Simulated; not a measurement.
# HHg, PBE: a self-consistent calculation at fixed positions

Program: an electronic-structure code (development build), plane waves with its own PAW datasets. The cell is a known structure type with other elements put in, at an estimated volume. It was generated, and needn't be a real material.

## Input

Lengths are in Å, energies in eV and positions fractional. Keys for the starting density, mixing and convergence are left out.

```yaml
crystal:
  lattice:
    - [3.11435, 0.0, 0.0]
    - [0.0, 3.11435, 0.0]
    - [0.0, 0.0, 3.11435]
  atoms:
    - { symbol: H, position: [0.5, 0.5, 0.5] }
    - { symbol: Hg, position: [0.0, 0.0, 0.0] }
kpoints:
  mp_grid: { grid: [6, 6, 6], shift: [0.0, 0.0, 0.0] }
magnetization:
  spin_polarized: false
scf:
  occupations: { method: gaussian, width: 0.1516 }
  lower_state_search: "off"
hamiltonian:
  pseudopotentials: { kind: paw }
  xc: pbe
basis:
  ecutwfc: 420
```

## Result

- Free energy: -13827.5745 eV per cell, -6913.7873 eV per atom (its zero depends on the PAW datasets)
- Energy extrapolated to zero smearing: -13827.5686 eV per cell
- Valence electrons: 21
- k-points at the start of the run: 20
- Spin: not polarised

Electrons near each atom are the smooth valence density's integral over a sphere (radii in Å: H 0.66, Hg 1.40). The spheres may overlap, only waves up to 11 Å⁻¹ are summed, and the values aren't ionic charges.

| Atom | Electrons |
|---|---|
| H 1 | 0.49 |
| Hg 2 | 18.45 |

Long-wave Fourier components of the smooth valence density, as its integral over the cell times exp(-iG·r), in electrons:

| h k l | d, Å | Re | Im |
|---|---|---|---|
| 0 0 1 | 3.114 | 12.2 | 0.00 |
| 0 1 0 | 3.114 | 12.2 | 0.00 |
| 1 0 0 | 3.114 | 12.2 | 0.00 |
| 0 1 1 | 2.202 | 9.40 | 0.00 |
| 0 1 -1 | 2.202 | 9.40 | 0.00 |
| 1 0 1 | 2.202 | 9.40 | 0.00 |
| 1 0 -1 | 2.202 | 9.40 | 0.00 |
| 1 1 0 | 2.202 | 9.40 | 0.00 |
| 1 -1 0 | 2.202 | 9.40 | 0.00 |
| 1 1 1 | 1.798 | 6.20 | 0.00 |
| 1 1 -1 | 1.798 | 6.20 | 0.00 |
| 1 -1 1 | 1.798 | 6.20 | 0.00 |
| 1 -1 -1 | 1.798 | 6.20 | 0.00 |
| 0 0 2 | 1.557 | 4.97 | 0.00 |

This state isn't known to be the ground state.
